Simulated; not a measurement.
# Ga2Na2P4K6Br2F8, a composed functional: a self-consistent calculation at fixed positions

Program: an electronic-structure code (development build), plane waves with its own PAW datasets. The cell is a stack of two films. It was generated, and needn't be a real material.

## Input

Lengths are in Å, energies in eV and positions fractional. Keys for the starting density, mixing and convergence are left out.

```yaml
crystal:
  lattice:
    - [7.903853, -0.066047, -0.016104]
    - [2.699557, -6.022431, -0.070023]
    - [-0.024723, 0.133168, 12.049972]
  atoms:
    - { symbol: Ga, position: [0.433352, 0.438153, 0.139386] }
    - { symbol: Ga, position: [0.262878, 0.523522, 0.417923] }
    - { symbol: Na, position: [0.267026, 0.021841, 0.420099] }
    - { symbol: Na, position: [0.424694, 0.93835, 0.13796] }
    - { symbol: P, position: [0.668874, 0.523645, 0.050831] }
    - { symbol: P, position: [0.030253, 0.445672, 0.512147] }
    - { symbol: P, position: [0.19293, 0.763028, 0.227817] }
    - { symbol: P, position: [0.500073, 0.207846, 0.329204] }
    - { symbol: K, position: [0.053948, 0.369703, 0.180466] }
    - { symbol: K, position: [0.644511, 0.59322, 0.379192] }
    - { symbol: K, position: [0.800704, 0.000662, 0.098089] }
    - { symbol: K, position: [0.888858, 0.974731, 0.462623] }
    - { symbol: K, position: [0.361363, 0.25139, 0.646121] }
    - { symbol: K, position: [0.595436, 0.633042, 0.839332] }
    - { symbol: Br, position: [0.217151, 0.324666, 0.937044] }
    - { symbol: Br, position: [0.978768, 0.938698, 0.742666] }
    - { symbol: F, position: [0.448147, 0.361588, 0.95946] }
    - { symbol: F, position: [0.213801, 0.662535, 0.766151] }
    - { symbol: F, position: [0.300908, 0.118577, 0.835777] }
    - { symbol: F, position: [0.065187, 0.060353, 0.640768] }
    - { symbol: F, position: [0.982294, 0.600629, 0.913941] }
    - { symbol: F, position: [0.746873, 0.898402, 0.720613] }
    - { symbol: F, position: [0.665068, 0.440751, 0.653005] }
    - { symbol: F, position: [0.898286, 0.143437, 0.847269] }
kpoints:
  mp_grid: { grid: [3, 3, 2], shift: [0.0, 0.5, 0.0] }
magnetization:
  spin_polarized: false
scf:
  occupations: { method: fermi_dirac }
  lower_state_search: "off"
hamiltonian:
  pseudopotentials: { kind: paw }
  xc: { exchange: r2scan, correlation: pbe }
basis:
  ecutwfc: 500
```

## Result

- Free energy: -34902.6313 eV per cell, -1454.2763 eV per atom (its zero depends on the PAW datasets)
- Energy extrapolated to zero smearing: -34902.4793 eV per cell
- Valence electrons: 188
- k-points at the start of the run: 10
- Spin: not polarised

Electrons near each atom are the smooth valence density's integral over a sphere (radii in Å: Ga 1.40, Na 1.40, P 1.39, K 1.40, Br 1.40, F 0.96). The spheres may overlap, only waves up to 11 Å⁻¹ are summed, and the values aren't ionic charges.

| Atom | Electrons |
|---|---|
| Ga 1 | 11.95 |
| Ga 2 | 11.98 |
| Na 3 | 8.29 |
| Na 4 | 8.31 |
| P 5 | 4.34 |
| P 6 | 4.28 |
| P 7 | 4.39 |
| P 8 | 4.41 |
| K 9 | 7.86 |
| K 10 | 7.84 |
| K 11 | 7.84 |
| K 12 | 7.85 |
| K 13 | 7.86 |
| K 14 | 7.89 |
| Br 15 | 6.78 |
| Br 16 | 7.00 |
| F 17 | 6.72 |
| F 18 | 6.69 |
| F 19 | 6.80 |
| F 20 | 6.75 |
| F 21 | 6.68 |
| F 22 | 6.69 |
| F 23 | 6.68 |
| F 24 | 6.74 |

Long-wave Fourier components of the smooth valence density, as its integral over the cell times exp(-iG·r), in electrons:

| h k l | d, Å | Re | Im |
|---|---|---|---|
| 0 0 1 | 12.048 | 5.67 | 7.58 |
| 1 0 0 | 7.185 | -6.64 | -20.6 |
| 1 0 1 | 6.186 | -20.7 | 22.0 |
| 1 0 -1 | 6.157 | -0.67 | -10.1 |
| 0 0 2 | 6.024 | -7.08 | 4.85 |
| 0 1 0 | 5.999 | -11.8 | -12.2 |
| 1 1 0 | 5.995 | 7.57 | 15.4 |
| 0 1 -1 | 5.417 | -9.48 | -15.2 |
| 1 1 -1 | 5.405 | -7.46 | 0.79 |
| 1 1 1 | 5.330 | -4.62 | 5.81 |
| 0 1 1 | 5.324 | -7.54 | 6.62 |
| 1 0 2 | 4.628 | 10.9 | 5.80 |
| 1 0 -2 | 4.604 | -7.85 | -7.57 |
| 0 1 -2 | 4.298 | 0.46 | 0.56 |

This state isn't known to be the ground state.
